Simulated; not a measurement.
# WBa2ZnO6, PBE: a self-consistent calculation at fixed positions

Program: an electronic-structure code (development build), plane waves with its own PAW datasets. The cell is a slab in vacuum. It was generated, and needn't be a real material.

## Input

Lengths are in Å, energies in eV and positions fractional. Keys for the starting density, mixing and convergence are left out.

```yaml
crystal:
  lattice:
    - [8.30221, 0.0, 0.0]
    - [0.01423, 5.881291, 0.0]
    - [0.0, 0.0, 13.194085]
  atoms:
    - { symbol: W, position: [0.110375, 0.12806, 0.045299] }
    - { symbol: Ba, position: [0.367026, 0.639674, 0.04695] }
    - { symbol: Ba, position: [0.859554, 0.602887, 0.058152] }
    - { symbol: Zn, position: [0.609774, 0.118819, 0.045658] }
    - { symbol: O, position: [0.117988, 0.320112, 0.144042] }
    - { symbol: O, position: [0.32471, 0.109464, 0.044216] }
    - { symbol: O, position: [0.609445, 0.376922, 0.162472] }
    - { symbol: O, position: [0.885867, 0.102462, 0.048612] }
    - { symbol: O, position: [0.613869, 0.834945, 0.171216] }
    - { symbol: O, position: [0.124916, 0.884303, 0.157148] }
kpoints:
  mp_grid: { grid: [2, 3, 1], shift: [0.5, 0.0, 0.0] }
magnetization:
  spin_polarized: false
scf:
  occupations: { method: fermi_dirac }
  lower_state_search: "off"
hamiltonian:
  pseudopotentials: { kind: paw }
  xc: pbe
basis:
  ecutwfc: 420
```

## Result

- Free energy: -29003.4041 eV per cell, -2900.3404 eV per atom (its zero depends on the PAW datasets)
- Energy extrapolated to zero smearing: -29003.3128 eV per cell
- Valence electrons: 82
- k-points at the start of the run: 3
- Spin: not polarised

Electrons near each atom are the smooth valence density's integral over a sphere (radii in Å: W 1.40, Ba 1.40, Zn 1.40, O 0.95). The spheres may overlap, only waves up to 11 Å⁻¹ are summed, and the values aren't ionic charges.

| Atom | Electrons |
|---|---|
| W 1 | 13.65 |
| Ba 2 | 7.32 |
| Ba 3 | 7.32 |
| Zn 4 | 10.95 |
| O 5 | 5.71 |
| O 6 | 5.73 |
| O 7 | 5.34 |
| O 8 | 5.65 |
| O 9 | 5.30 |
| O 10 | 5.46 |

Long-wave Fourier components of the smooth valence density, as its integral over the cell times exp(-iG·r), in electrons:

| h k l | d, Å | Re | Im |
|---|---|---|---|
| 0 0 1 | 13.194 | 65.6 | -37.0 |
| 1 0 0 | 8.302 | 1.78 | -2.35 |
| 1 0 1 | 7.027 | 2.59 | -2.72 |
| 1 0 -1 | 7.027 | 2.29 | -2.84 |
| 0 0 2 | 6.597 | 31.0 | -48.9 |
| 0 1 0 | 5.881 | 15.2 | -13.2 |
| 0 1 1 | 5.372 | 11.0 | -17.6 |
| 0 1 -1 | 5.372 | 17.1 | -8.73 |
| 1 0 2 | 5.165 | 1.90 | -4.58 |
| 1 0 -2 | 5.165 | 3.71 | -1.29 |
| 1 1 0 | 4.805 | 0.71 | -7.33 |
| 1 -1 0 | 4.794 | 4.82 | 0.22 |
| 1 1 1 | 4.515 | -3.66 | -5.80 |
| 1 1 -1 | 4.515 | 4.34 | -4.74 |

This state isn't known to be the ground state.
